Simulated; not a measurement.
# F12Pt2Mn2, PBE +U: a self-consistent calculation at fixed positions

Program: an electronic-structure code (development build), plane waves with its own PAW datasets. The cell matches entry 1536610 of the Crystallography Open Database, at 1.014 times its volume per atom.

## Input

Lengths are in Å, energies in eV and positions fractional. Keys for the starting density, mixing and convergence are left out.

```yaml
crystal:
  lattice:
    - [5.11381498, 2.95246962, 9.53104597]
    - [-2.55690749, 1.47623481, 4.76552299]
    - [0.0, -2.95245957, 4.76552299]
  atoms:
    - { symbol: F, position: [0.1195, 0.649, 0.872] }
    - { symbol: F, position: [0.6195, 0.649, 0.872] }
    - { symbol: F, position: [0.436, 0.239, 0.649] }
    - { symbol: F, position: [0.936, 0.239, 0.649] }
    - { symbol: F, position: [0.3245, 0.872, 0.239] }
    - { symbol: F, position: [0.8245, 0.872, 0.239] }
    - { symbol: F, position: [0.3805, 0.351, 0.128] }
    - { symbol: F, position: [0.8805, 0.351, 0.128] }
    - { symbol: F, position: [0.064, 0.761, 0.351] }
    - { symbol: F, position: [0.564, 0.761, 0.351] }
    - { symbol: F, position: [0.1755, 0.128, 0.761] }
    - { symbol: F, position: [0.6755, 0.128, 0.761] }
    - { symbol: Pt, position: [0.0, 0.0, 0.0] }
    - { symbol: Pt, position: [0.5, 0.0, 0.0] }
    - { symbol: Mn, position: [0.25, 0.5, 0.5], spin: 4.5 }
    - { symbol: Mn, position: [0.75, 0.5, 0.5], spin: -4.5 }
kpoints:
  mp_grid: { grid: [2, 4, 4], shift: [0.0, 0.0, 0.0] }
magnetization:
  spin_polarized: true
scf:
  occupations: { method: cold, width: 0.0217 }
hamiltonian:
  pseudopotentials: { kind: paw }
  xc: pbe
  hubbard:
    projectors: all-electron-ortho-atomic
    sites: [{ species: Mn, l: d, u_eff: 5.27 }]
basis:
  ecutwfc: 420
```

## Result

- Free energy: -42536.8121 eV per cell, -2658.5508 eV per atom (its zero depends on the PAW datasets)
- Energy extrapolated to zero smearing: -42536.8121 eV per cell
- Valence electrons: 150
- k-points at the start of the run: 20
- Spin: collinear
- Total spin moment of the cell: about 0.0 μB

Electrons near each atom are the smooth valence density's integral over a sphere (radii in Å: F 0.96, Pt 1.40, Mn 1.40). The spheres may overlap, only waves up to 11 Å⁻¹ are summed, and the values aren't ionic charges. The spin moments are the program's own, from other spheres that don't overlap.

| Atom | Electrons | Spin moment, μB |
|---|---|---|
| F 1 | 6.77 | 0.01 |
| F 2 | 6.77 | -0.01 |
| F 3 | 6.77 | 0.01 |
| F 4 | 6.77 | -0.01 |
| F 5 | 6.77 | 0.01 |
| F 6 | 6.77 | -0.01 |
| F 7 | 6.77 | 0.01 |
| F 8 | 6.77 | -0.01 |
| F 9 | 6.77 | 0.01 |
| F 10 | 6.77 | -0.01 |
| F 11 | 6.77 | 0.01 |
| F 12 | 6.77 | -0.01 |
| Pt 13 | 17.89 | 0.00 |
| Pt 14 | 17.89 | 0.00 |
| Mn 15 | 14.24 | 4.17 |
| Mn 16 | 14.24 | -4.17 |

Long-wave Fourier components of the smooth valence density, as its integral over the cell times exp(-iG·r), in electrons:

| h k l | d, Å | Re | Im |
|---|---|---|---|
| 2 1 1 | 4.766 | 8.23 | 0.00 |
| 0 1 0 | 4.230 | 6.99 | 0.00 |
| 2 0 0 | 4.230 | 6.99 | 0.00 |
| 0 0 1 | 4.230 | 6.99 | 0.00 |
| 2 1 0 | 3.765 | 60.6 | 0.00 |
| 0 1 1 | 3.765 | 60.6 | 0.00 |
| 2 0 1 | 3.765 | 60.6 | 0.00 |
| 2 2 1 | 2.781 | 28.5 | 0.00 |
| 4 1 1 | 2.781 | 28.5 | 0.00 |
| 2 1 2 | 2.781 | 28.5 | 0.00 |
| 2 0 -1 | 2.557 | 10.1 | 0.00 |
| 0 1 -1 | 2.557 | 10.1 | 0.00 |
| 2 -1 0 | 2.557 | 10.1 | 0.00 |
| 4 2 1 | 2.402 | -2.97 | 0.00 |

This state isn't known to be the ground state.
